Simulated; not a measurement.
# Zr2Br2, a composed functional: a self-consistent calculation at fixed positions

Program: an electronic-structure code (development build), plane waves with its own PAW datasets. The cell is a known structure type with other elements put in, at an estimated volume, with no exact symmetry. It was generated, and needn't be a real material.

## Input

Lengths are in Å, energies in eV and positions fractional. Keys for the starting density, mixing and convergence are left out.

```yaml
crystal:
  lattice:
    - [3.55723021, 0.10646749, 0.11607477]
    - [-1.68641123, 2.87500438, -0.10888125]
    - [-1.43783613, 0.76602881, 9.83449804]
  atoms:
    - { symbol: Zr, position: [0.103338, 0.721244, 0.618963] }
    - { symbol: Zr, position: [0.766991, 0.189192, 0.347986] }
    - { symbol: Br, position: [0.44405, 0.741597, 0.166711] }
    - { symbol: Br, position: [0.692586, 0.423289, 0.84557] }
kpoints:
  mp_grid: { grid: [6, 6, 2], shift: [0.0, 0.0, 0.0] }
magnetization:
  spin_polarized: false
scf:
  occupations: { method: fermi_dirac }
  lower_state_search: "off"
hamiltonian:
  pseudopotentials: { kind: paw }
  xc: { exchange: slater, correlation: pbe }
basis:
  ecutwfc: 420
```

## Result

- Free energy: -13376.5115 eV per cell, -3344.1279 eV per atom (its zero depends on the PAW datasets)
- Energy extrapolated to zero smearing: -13376.4767 eV per cell
- Valence electrons: 38
- k-points at the start of the run: 40
- Spin: not polarised

Electrons near each atom are the smooth valence density's integral over a sphere (radii in Å: Zr 1.40, Br 1.40). The spheres may overlap, only waves up to 11 Å⁻¹ are summed, and the values aren't ionic charges.

| Atom | Electrons |
|---|---|
| Zr 1 | 9.81 |
| Zr 2 | 10.10 |
| Br 3 | 6.26 |
| Br 4 | 6.02 |

Long-wave Fourier components of the smooth valence density, as its integral over the cell times exp(-iG·r), in electrons:

| h k l | d, Å | Re | Im |
|---|---|---|---|
| 0 0 1 | 9.889 | -7.72 | -1.76 |
| 0 0 2 | 4.945 | -6.43 | 0.03 |
| 0 0 3 | 3.296 | 3.64 | 4.09 |
| 1 0 0 | 3.116 | 1.65 | 4.26 |
| 1 0 -1 | 3.030 | -9.83 | -3.99 |
| 1 -1 0 | 2.935 | -10.3 | -1.23 |
| 0 1 0 | 2.919 | -1.29 | 1.77 |
| 1 0 1 | 2.917 | -1.43 | 4.15 |
| 1 -1 -1 | 2.916 | -3.75 | -0.64 |
| 0 1 1 | 2.848 | -6.40 | -4.55 |
| 0 1 -1 | 2.753 | 2.76 | 3.51 |
| 1 -1 1 | 2.722 | 13.0 | 2.49 |
| 1 0 -2 | 2.719 | 12.0 | 0.05 |
| 1 -1 -2 | 2.676 | 3.44 | -1.12 |

This state isn't known to be the ground state.
